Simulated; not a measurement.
# O4CoNiNa2, LDA: a self-consistent calculation at fixed positions

Program: an electronic-structure code (development build), plane waves with its own PAW datasets. The cell is a crystal's, with a point defect. It was generated, and needn't be a real material.

## Input

Lengths are in Å, energies in eV and positions fractional. Keys for the starting density, mixing and convergence are left out.

```yaml
crystal:
  lattice:
    - [2.714272, 4.384643, -0.006692]
    - [2.720987, -1.465719, 0.001114]
    - [-0.721788, 1.470567, -5.33581]
  atoms:
    - { symbol: O, position: [0.138018, 0.622203, 0.209458] }
    - { symbol: O, position: [0.653038, 0.132751, 0.215788] }
    - { symbol: O, position: [0.366745, 0.892723, 0.812964] }
    - { symbol: O, position: [0.859803, 0.397643, 0.794913] }
    - { symbol: Co, position: [0.003306, 0.005384, 0.013864] }
    - { symbol: Ni, position: [0.505051, 0.486201, 0.997379] }
    - { symbol: Na, position: [0.268795, 0.249587, 0.498445] }
    - { symbol: Na, position: [0.748, 0.743967, 0.499045] }
kpoints:
  mp_grid: { grid: [4, 6, 4], shift: [0.0, 0.0, 0.0] }
magnetization:
  spin_polarized: false
scf:
  occupations: { method: gaussian, width: 0.1071 }
  lower_state_search: "off"
hamiltonian:
  pseudopotentials: { kind: paw }
  xc: lda
basis:
  ecutwfc: 420
```

## Result

- Free energy: -15989.1085 eV per cell, -1998.6386 eV per atom (its zero depends on the PAW datasets)
- Energy extrapolated to zero smearing: -15989.0922 eV per cell
- Valence electrons: 77
- k-points at the start of the run: 52
- Spin: not polarised

Electrons near each atom are the smooth valence density's integral over a sphere (radii in Å: O 0.95, Co 1.39, Ni 1.38, Na 1.40). The spheres may overlap, only waves up to 11 Å⁻¹ are summed, and the values aren't ionic charges.

| Atom | Electrons |
|---|---|
| O 1 | 5.55 |
| O 2 | 5.57 |
| O 3 | 5.57 |
| O 4 | 5.53 |
| Co 5 | 16.97 |
| Ni 6 | 17.92 |
| Na 7 | 8.54 |
| Na 8 | 8.63 |

Long-wave Fourier components of the smooth valence density, as its integral over the cell times exp(-iG·r), in electrons:

| h k l | d, Å | Re | Im |
|---|---|---|---|
| 0 0 1 | 5.334 | 21.6 | -1.52 |
| 1 0 0 | 5.066 | -1.81 | 0.76 |
| 1 0 1 | 4.049 | -0.31 | -2.16 |
| 1 0 -1 | 3.386 | -0.37 | 1.40 |
| 0 1 0 | 2.985 | -1.47 | -1.68 |
| 0 1 -1 | 2.940 | -0.29 | 0.15 |
| 1 1 0 | 2.695 | 12.5 | 0.36 |
| 0 0 2 | 2.667 | 23.2 | -0.02 |
| 1 0 2 | 2.554 | -2.04 | -3.86 |
| 1 1 -1 | 2.546 | 21.3 | 1.04 |
| 1 -1 1 | 2.540 | 9.31 | -1.23 |
| 2 0 0 | 2.533 | 8.37 | 0.22 |
| 1 -1 0 | 2.465 | 20.4 | -2.83 |
| 2 0 1 | 2.463 | 20.2 | -1.57 |

This state isn't known to be the ground state.
